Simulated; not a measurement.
# Co4Ta2Ga2TlAlF4, PBE: a self-consistent calculation at fixed positions

Program: an electronic-structure code (development build), plane waves with its own PAW datasets. The cell is a stack of two films. It was generated, and needn't be a real material.

## Input

Lengths are in Å, energies in eV and positions fractional. Keys for the starting density, mixing and convergence are left out.

```yaml
crystal:
  lattice:
    - [3.839634, -0.054031, -0.061159]
    - [0.085112, -6.272799, -0.077867]
    - [-0.127927, 0.103396, 8.512498]
  atoms:
    - { symbol: Co, position: [0.501373, 0.868357, 0.128282] }
    - { symbol: Co, position: [0.996723, 0.381483, 0.385313] }
    - { symbol: Co, position: [0.504675, 0.370838, 0.137376] }
    - { symbol: Co, position: [0.023978, 0.873961, 0.395965] }
    - { symbol: Ta, position: [0.994653, 0.120966, 0.133849] }
    - { symbol: Ta, position: [0.501027, 0.625024, 0.395238] }
    - { symbol: Ga, position: [0.004646, 0.614438, 0.130176] }
    - { symbol: Ga, position: [0.542481, 0.116629, 0.400671] }
    - { symbol: Tl, position: [0.141537, 0.910766, 0.88064] }
    - { symbol: Al, position: [0.621009, 0.394439, 0.673899] }
    - { symbol: F, position: [0.587331, 0.406239, 0.880389] }
    - { symbol: F, position: [0.114209, 0.394864, 0.660696] }
    - { symbol: F, position: [0.630733, 0.129093, 0.659747] }
    - { symbol: F, position: [0.628147, 0.678083, 0.658877] }
kpoints:
  mp_grid: { grid: [5, 3, 2], shift: [0.5, 0.0, 0.5] }
magnetization:
  spin_polarized: false
scf:
  occupations: { method: fermi_dirac }
  lower_state_search: "off"
hamiltonian:
  pseudopotentials: { kind: paw }
  xc: pbe
basis:
  ecutwfc: 420
```

## Result

- Free energy: -63150.5197 eV per cell, -4510.7514 eV per atom (its zero depends on the PAW datasets)
- Energy extrapolated to zero smearing: -63150.3870 eV per cell
- Valence electrons: 164
- k-points at the start of the run: 15
- Spin: not polarised

Electrons near each atom are the smooth valence density's integral over a sphere (radii in Å: Co 1.39, Ta 1.40, Ga 1.40, Tl 1.40, Al 1.40, F 0.96). The spheres may overlap, only waves up to 11 Å⁻¹ are summed, and the values aren't ionic charges.

| Atom | Electrons |
|---|---|
| Co 1 | 16.99 |
| Co 2 | 16.94 |
| Co 3 | 16.89 |
| Co 4 | 16.85 |
| Ta 5 | 11.39 |
| Ta 6 | 11.32 |
| Ga 7 | 12.28 |
| Ga 8 | 12.26 |
| Tl 9 | 11.39 |
| Al 10 | 4.47 |
| F 11 | 6.75 |
| F 12 | 6.77 |
| F 13 | 6.79 |
| F 14 | 6.74 |

Long-wave Fourier components of the smooth valence density, as its integral over the cell times exp(-iG·r), in electrons:

| h k l | d, Å | Re | Im |
|---|---|---|---|
| 0 0 1 | 8.508 | -4.73 | -45.0 |
| 0 1 0 | 6.270 | -1.86 | -1.21 |
| 0 1 -1 | 5.106 | 1.11 | 4.20 |
| 0 1 1 | 4.990 | 4.58 | 3.82 |
| 0 0 2 | 4.254 | -1.00 | -3.55 |
| 1 0 0 | 3.837 | -4.02 | 3.43 |
| 0 1 -2 | 3.560 | 6.58 | -4.35 |
| 1 0 -1 | 3.538 | -9.83 | -2.38 |
| 0 1 2 | 3.482 | 3.52 | 11.4 |
| 1 0 1 | 3.459 | -12.7 | -8.66 |
| 1 1 0 | 3.313 | 5.94 | 1.37 |
| 1 -1 0 | 3.234 | -5.93 | -8.01 |
| 0 2 0 | 3.135 | 4.85 | 27.0 |
| 1 1 -1 | 3.129 | 7.61 | -6.28 |

This state isn't known to be the ground state.
